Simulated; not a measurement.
# DyRu3Si2, r2SCAN: a self-consistent calculation at fixed positions

Program: an electronic-structure code (development build), plane waves with its own PAW datasets. The cell is a known structure type with other elements put in, then strained and with its atoms displaced. It was generated, and needn't be a real material.

## Input

Lengths are in Å, energies in eV and positions fractional. Keys for the starting density, mixing and convergence are left out.

```yaml
crystal:
  lattice:
    - [5.753383, 0.095311, -0.077306]
    - [-2.79415, 5.00692, 0.088031]
    - [-0.042437, 0.0313, 3.203315]
  atoms:
    - { symbol: Dy, position: [0.992846, 0.995802, 0.999682] }
    - { symbol: Ru, position: [0.504218, 0.011363, 0.515438] }
    - { symbol: Ru, position: [0.494277, 0.495376, 0.490704] }
    - { symbol: Ru, position: [0.000682, 0.502749, 0.506514] }
    - { symbol: Si, position: [0.328991, 0.665077, 0.989079] }
    - { symbol: Si, position: [0.663733, 0.332614, 0.013482] }
kpoints:
  mp_grid: { grid: [4, 4, 6], shift: [0.0, 0.5, 0.5] }
magnetization:
  spin_polarized: false
scf:
  occupations: { method: fermi_dirac }
  lower_state_search: standard
hamiltonian:
  pseudopotentials: { kind: paw }
  xc: r2scan
basis:
  ecutwfc: 500
```

## Result

- Free energy: -29567.2196 eV per cell, -4927.8699 eV per atom (its zero depends on the PAW datasets)
- Energy extrapolated to zero smearing: -29567.0558 eV per cell
- Valence electrons: 76
- k-points at the start of the run: 48
- Spin: not polarised

Electrons near each atom are the smooth valence density's integral over a sphere (radii in Å: Dy 1.40, Ru 1.40, Si 1.40). The spheres may overlap, only waves up to 11 Å⁻¹ are summed, and the values aren't ionic charges.

| Atom | Electrons |
|---|---|
| Dy 1 | 17.78 |
| Ru 2 | 15.61 |
| Ru 3 | 15.67 |
| Ru 4 | 15.60 |
| Si 5 | 4.48 |
| Si 6 | 4.60 |

Long-wave Fourier components of the smooth valence density, as its integral over the cell times exp(-iG·r), in electrons:

| h k l | d, Å | Re | Im |
|---|---|---|---|
| 1 0 0 | 5.070 | 0.64 | 0.51 |
| 0 1 0 | 5.052 | 0.58 | -0.70 |
| 1 -1 0 | 4.927 | 0.69 | -0.41 |
| 0 0 1 | 3.202 | -15.0 | 0.83 |
| 1 1 0 | 2.949 | 4.77 | 2.74 |
| 2 -1 0 | 2.875 | 4.60 | 0.55 |
| 1 -2 0 | 2.865 | 4.65 | -0.70 |
| 0 1 1 | 2.729 | 19.7 | 2.09 |
| 1 -1 -1 | 2.726 | 19.8 | 2.39 |
| 1 0 -1 | 2.724 | 19.6 | 0.57 |
| 1 0 1 | 2.691 | 19.6 | 0.68 |
| 0 1 -1 | 2.680 | 19.6 | -0.02 |
| 1 -1 1 | 2.645 | 19.1 | -1.04 |
| 2 0 0 | 2.535 | 34.6 | 1.00 |

This state isn't known to be the ground state.
